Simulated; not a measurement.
# S6Rh2Hg2, PBE0: a self-consistent calculation at fixed positions

Program: an electronic-structure code (development build), plane waves with its own PAW datasets. The cell is a known structure type with other elements put in, at an estimated volume. It was generated, and needn't be a real material.

## Input

Lengths are in Å, energies in eV and positions fractional. Keys for the starting density, mixing and convergence are left out.

```yaml
crystal:
  lattice:
    - [6.18806, 0.0, 0.0]
    - [-3.019015, 5.412969, 0.0]
    - [-1.907391, -1.937421, 6.508054]
  atoms:
    - { symbol: S, position: [0.0761, 0.3345, 0.1901] }
    - { symbol: S, position: [0.9239, 0.6655, 0.8099] }
    - { symbol: S, position: [0.2883, 0.2543, 0.7368] }
    - { symbol: S, position: [0.7117, 0.7457, 0.2632] }
    - { symbol: S, position: [0.5024, 0.1401, 0.2804] }
    - { symbol: S, position: [0.4976, 0.8599, 0.7196] }
    - { symbol: Rh, position: [0.4546, 0.4375, 0.3312] }
    - { symbol: Rh, position: [0.5454, 0.5625, 0.6688] }
    - { symbol: Hg, position: [0.8822, 0.2511, 0.661] }
    - { symbol: Hg, position: [0.1178, 0.7489, 0.339] }
kpoints:
  mp_grid: { grid: [2, 2, 2], shift: [0, 0, 0] }
magnetization:
  spin_polarized: false
scf:
  occupations: { method: gaussian, width: 0.0229 }
hamiltonian:
  pseudopotentials: { kind: paw }
  xc: pbe0
basis:
  ecutwfc: 420
```

## Result

The hybrid ran on the mesh above. Its free energy and density were then corrected to a 4×4×3 mesh, by adding the change that a PBE run showed between the two meshes.

- Free energy: -45848.1931 eV per cell, -4584.8193 eV per atom (its zero depends on the PAW datasets)
- Valence electrons: 110
- k-points at the start of the run: 8
- Spin: not polarised

Electrons near each atom are the smooth valence density's integral over a sphere (radii in Å: S 1.32, Rh 1.40, Hg 1.40). The spheres may overlap, only waves up to 11 Å⁻¹ are summed, and the values aren't ionic charges.

| Atom | Electrons |
|---|---|
| S 1 | 5.60 |
| S 2 | 5.60 |
| S 3 | 5.65 |
| S 4 | 5.65 |
| S 5 | 5.61 |
| S 6 | 5.61 |
| Rh 7 | 17.48 |
| Rh 8 | 17.48 |
| Hg 9 | 18.59 |
| Hg 10 | 18.59 |

Long-wave Fourier components of the smooth valence density, as its integral over the cell times exp(-iG·r), in electrons:

| h k l | d, Å | Re | Im |
|---|---|---|---|
| 0 0 1 | 6.508 | -32.7 | 0.00 |
| 1 -1 0 | 5.312 | 8.19 | 0.00 |
| 0 1 0 | 5.188 | -25.6 | 0.00 |
| 1 0 0 | 5.016 | -5.74 | 0.00 |
| 1 0 -1 | 4.966 | 25.7 | 0.00 |
| 0 1 -1 | 4.775 | -3.54 | 0.00 |
| 1 -1 -1 | 4.338 | 17.3 | 0.00 |
| 1 -1 1 | 3.924 | -19.4 | 0.00 |
| 0 1 1 | 3.588 | 21.0 | 0.00 |
| 1 0 1 | 3.407 | -14.5 | 0.00 |
| 1 0 -2 | 3.360 | -13.1 | 0.00 |
| 0 0 2 | 3.254 | -38.6 | 0.00 |
| 0 1 -2 | 3.198 | 28.7 | 0.00 |
| 1 1 -1 | 3.127 | -46.5 | 0.00 |

This state isn't known to be the ground state.
